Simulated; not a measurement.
# In5CoNd, r2SCAN: a self-consistent calculation at fixed positions

Program: an electronic-structure code (development build), plane waves with its own PAW datasets. The cell is a known structure type with other elements put in, at an estimated volume. It was generated, and needn't be a real material.

## Input

Lengths are in Å, energies in eV and positions fractional. Keys for the starting density, mixing and convergence are left out.

```yaml
crystal:
  lattice:
    - [4.61405073, 0.0, 0.0]
    - [0.0, 4.61405073, 0.0]
    - [0.0, 0.0, 7.52028434]
  atoms:
    - { symbol: In, position: [0.0, 0.5, 0.3051] }
    - { symbol: In, position: [0.5, 0.0, 0.3051] }
    - { symbol: In, position: [0.0, 0.5, 0.6949] }
    - { symbol: In, position: [0.5, 0.0, 0.6949] }
    - { symbol: Co, position: [0.0, 0.0, 0.5] }
    - { symbol: In, position: [0.5, 0.5, 0.0] }
    - { symbol: Nd, position: [0.0, 0.0, 0.0] }
kpoints:
  mp_grid: { grid: [4, 4, 3], shift: [0.5, 0.5, 0.5] }
magnetization:
  spin_polarized: false
scf:
  occupations: { method: fermi_dirac }
hamiltonian:
  pseudopotentials: { kind: paw }
  xc: r2scan
basis:
  ecutwfc: 500
```

## Result

- Free energy: -40535.5738 eV per cell, -5790.7963 eV per atom (its zero depends on the PAW datasets)
- Energy extrapolated to zero smearing: -40535.3829 eV per cell
- Valence electrons: 96
- k-points at the start of the run: 24 (the crystal's symmetry wasn't imposed)
- Spin: not polarised

Electrons near each atom are the smooth valence density's integral over a sphere (radii in Å: In 1.40, Co 1.39, Nd 1.40). The spheres may overlap, only waves up to 11 Å⁻¹ are summed, and the values aren't ionic charges.

| Atom | Electrons |
|---|---|
| In 1 | 11.51 |
| In 2 | 11.51 |
| In 3 | 11.51 |
| In 4 | 11.51 |
| Co 5 | 16.59 |
| In 6 | 11.52 |
| Nd 7 | 11.61 |

Long-wave Fourier components of the smooth valence density, as its integral over the cell times exp(-iG·r), in electrons:

| h k l | d, Å | Re | Im |
|---|---|---|---|
| 0 0 1 | 7.520 | -8.19 | 0.00 |
| 0 1 0 | 4.614 | 14.7 | 0.00 |
| 1 0 0 | 4.614 | 14.7 | 0.00 |
| 0 1 1 | 3.933 | -14.8 | 0.00 |
| 0 1 -1 | 3.933 | -14.8 | 0.00 |
| 1 0 1 | 3.933 | -14.8 | 0.00 |
| 1 0 -1 | 3.933 | -14.8 | 0.00 |
| 0 0 2 | 3.760 | 3.73 | 0.00 |
| 1 1 0 | 3.263 | -4.07 | 0.00 |
| 1 -1 0 | 3.263 | -4.07 | 0.00 |
| 1 1 1 | 2.993 | 11.6 | 0.00 |
| 1 1 -1 | 2.993 | 11.6 | 0.00 |
| 1 -1 1 | 2.993 | 11.6 | 0.00 |
| 1 -1 -1 | 2.993 | 11.6 | 0.00 |

This state isn't known to be the ground state.
